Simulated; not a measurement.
# Cs2Br6Re, BLYP: a self-consistent calculation at fixed positions

Program: an electronic-structure code (development build), plane waves with its own PAW datasets. The cell is a known structure type with other elements put in, at an estimated volume. It was generated, and needn't be a real material.

## Input

Lengths are in Å, energies in eV and positions fractional. Keys for the starting density, mixing and convergence are left out.

```yaml
crystal:
  lattice:
    - [0.0, 5.315138, 5.315138]
    - [5.315138, 0.0, 5.315138]
    - [5.315138, 5.315138, 0.0]
  atoms:
    - { symbol: Cs, position: [0.25, 0.25, 0.25] }
    - { symbol: Cs, position: [0.75, 0.75, 0.75] }
    - { symbol: Br, position: [0.7698, 0.2302, 0.2302] }
    - { symbol: Br, position: [0.2302, 0.7698, 0.2302] }
    - { symbol: Br, position: [0.2302, 0.7698, 0.7698] }
    - { symbol: Br, position: [0.7698, 0.2302, 0.7698] }
    - { symbol: Br, position: [0.2302, 0.2302, 0.7698] }
    - { symbol: Br, position: [0.7698, 0.7698, 0.2302] }
    - { symbol: Re, position: [0.0, 0.0, 0.0] }
kpoints:
  mp_grid: { grid: [3, 3, 3], shift: [0.0, 0.0, 0.0] }
magnetization:
  spin_polarized: false
scf:
  occupations: { method: cold, width: 0.1205 }
  lower_state_search: "off"
hamiltonian:
  pseudopotentials: { kind: paw }
  xc: blyp
basis:
  ecutwfc: 420
```

## Result

- Free energy: -39048.5014 eV per cell, -4338.7224 eV per atom (its zero depends on the PAW datasets)
- Energy extrapolated to zero smearing: -39048.4973 eV per cell
- Valence electrons: 75
- k-points at the start of the run: 4
- Spin: not polarised

Electrons near each atom are the smooth valence density's integral over a sphere (radii in Å: Cs 1.40, Br 1.40, Re 1.40). The spheres may overlap, only waves up to 11 Å⁻¹ are summed, and the values aren't ionic charges.

| Atom | Electrons |
|---|---|
| Cs 1 | 6.68 |
| Cs 2 | 6.68 |
| Br 3 | 6.17 |
| Br 4 | 6.17 |
| Br 5 | 6.17 |
| Br 6 | 6.17 |
| Br 7 | 6.17 |
| Br 8 | 6.17 |
| Re 9 | 13.74 |

Long-wave Fourier components of the smooth valence density, as its integral over the cell times exp(-iG·r), in electrons:

| h k l | d, Å | Re | Im |
|---|---|---|---|
| 0 0 1 | 6.137 | 16.9 | 0.00 |
| 0 1 0 | 6.137 | 16.9 | 0.00 |
| 1 0 0 | 6.137 | 16.9 | 0.00 |
| 1 1 1 | 6.137 | 16.9 | 0.00 |
| 0 1 1 | 5.315 | 10.8 | 0.00 |
| 1 0 1 | 5.315 | 10.8 | 0.00 |
| 1 1 0 | 5.315 | 10.8 | 0.00 |
| 0 1 -1 | 3.758 | 11.0 | 0.00 |
| 1 0 -1 | 3.758 | 11.0 | 0.00 |
| 1 1 2 | 3.758 | 11.0 | 0.00 |
| 1 -1 0 | 3.758 | 11.0 | 0.00 |
| 1 2 1 | 3.758 | 11.0 | 0.00 |
| 2 1 1 | 3.758 | 11.0 | 0.00 |
| 0 1 2 | 3.205 | 7.96 | 0.00 |

This state isn't known to be the ground state.
